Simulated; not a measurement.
# Au7Sn2Ni4, PBE: a self-consistent calculation at fixed positions

Program: an electronic-structure code (development build), plane waves with its own PAW datasets. The cell is a known structure type with other elements put in, then strained and with its atoms displaced. It was generated, and needn't be a real material.

## Input

Lengths are in Å, energies in eV and positions fractional. Keys for the starting density, mixing and convergence are left out.

```yaml
crystal:
  lattice:
    - [5.694828, -0.01785, -0.001274]
    - [-2.862872, 4.950698, 0.012378]
    - [-2.854381, 1.675482, 8.093015]
  atoms:
    - { symbol: Au, position: [0.775481, 0.205486, 0.773472] }
    - { symbol: Au, position: [0.800073, 0.827687, 0.772466] }
    - { symbol: Au, position: [0.199309, 0.204138, 0.777869] }
    - { symbol: Au, position: [0.237887, 0.808375, 0.219066] }
    - { symbol: Au, position: [0.821, 0.772133, 0.259248] }
    - { symbol: Au, position: [0.229874, 0.211273, 0.205302] }
    - { symbol: Au, position: [0.967507, 0.997412, 0.999475] }
    - { symbol: Sn, position: [0.445895, 0.539087, 0.341835] }
    - { symbol: Sn, position: [0.561398, 0.461416, 0.655097] }
    - { symbol: Ni, position: [0.210196, 0.818825, 0.563291] }
    - { symbol: Ni, position: [0.846866, 0.170149, 0.454431] }
    - { symbol: Ni, position: [0.313225, 0.697993, 0.934256] }
    - { symbol: Ni, position: [0.655126, 0.302965, 0.057699] }
kpoints:
  mp_grid: { grid: [4, 4, 3], shift: [0.5, 0.0, 0.5] }
magnetization:
  spin_polarized: false
scf:
  occupations: { method: fermi_dirac }
  lower_state_search: "off"
hamiltonian:
  pseudopotentials: { kind: paw }
  xc: pbe
basis:
  ecutwfc: 420
```

## Result

- Free energy: -127418.7149 eV per cell, -9801.4396 eV per atom (its zero depends on the PAW datasets)
- Energy extrapolated to zero smearing: -127418.5372 eV per cell
- Valence electrons: 233
- k-points at the start of the run: 24
- Spin: not polarised

Electrons near each atom are the smooth valence density's integral over a sphere (radii in Å: Au 1.40, Sn 1.40, Ni 1.38). The spheres may overlap, only waves up to 11 Å⁻¹ are summed, and the values aren't ionic charges.

| Atom | Electrons |
|---|---|
| Au 1 | 19.05 |
| Au 2 | 19.19 |
| Au 3 | 18.85 |
| Au 4 | 18.72 |
| Au 5 | 18.73 |
| Au 6 | 18.96 |
| Au 7 | 19.55 |
| Sn 8 | 13.92 |
| Sn 9 | 13.58 |
| Ni 10 | 16.98 |
| Ni 11 | 16.99 |
| Ni 12 | 17.02 |
| Ni 13 | 17.03 |

Long-wave Fourier components of the smooth valence density, as its integral over the cell times exp(-iG·r), in electrons:

| h k l | d, Å | Re | Im |
|---|---|---|---|
| 0 0 1 | 8.088 | 18.4 | 2.94 |
| 1 -1 -1 | 4.851 | 20.1 | 0.21 |
| 0 1 0 | 4.838 | 25.6 | -0.47 |
| 1 0 0 | 4.825 | 14.5 | -1.80 |
| 0 1 1 | 4.584 | 22.1 | -0.09 |
| 1 -1 0 | 4.577 | 24.3 | 1.13 |
| 1 0 -1 | 4.557 | 18.9 | -5.05 |
| 0 0 2 | 4.044 | -28.9 | 0.09 |
| 1 -1 -2 | 3.839 | -3.35 | 1.18 |
| 1 0 1 | 3.825 | -13.9 | -0.61 |
| 0 1 -1 | 3.822 | -5.38 | -9.00 |
| 0 1 2 | 3.471 | -4.14 | -2.83 |
| 1 -1 1 | 3.460 | -5.14 | -6.92 |
| 1 0 -2 | 3.452 | 10.3 | -4.40 |

This state isn't known to be the ground state.
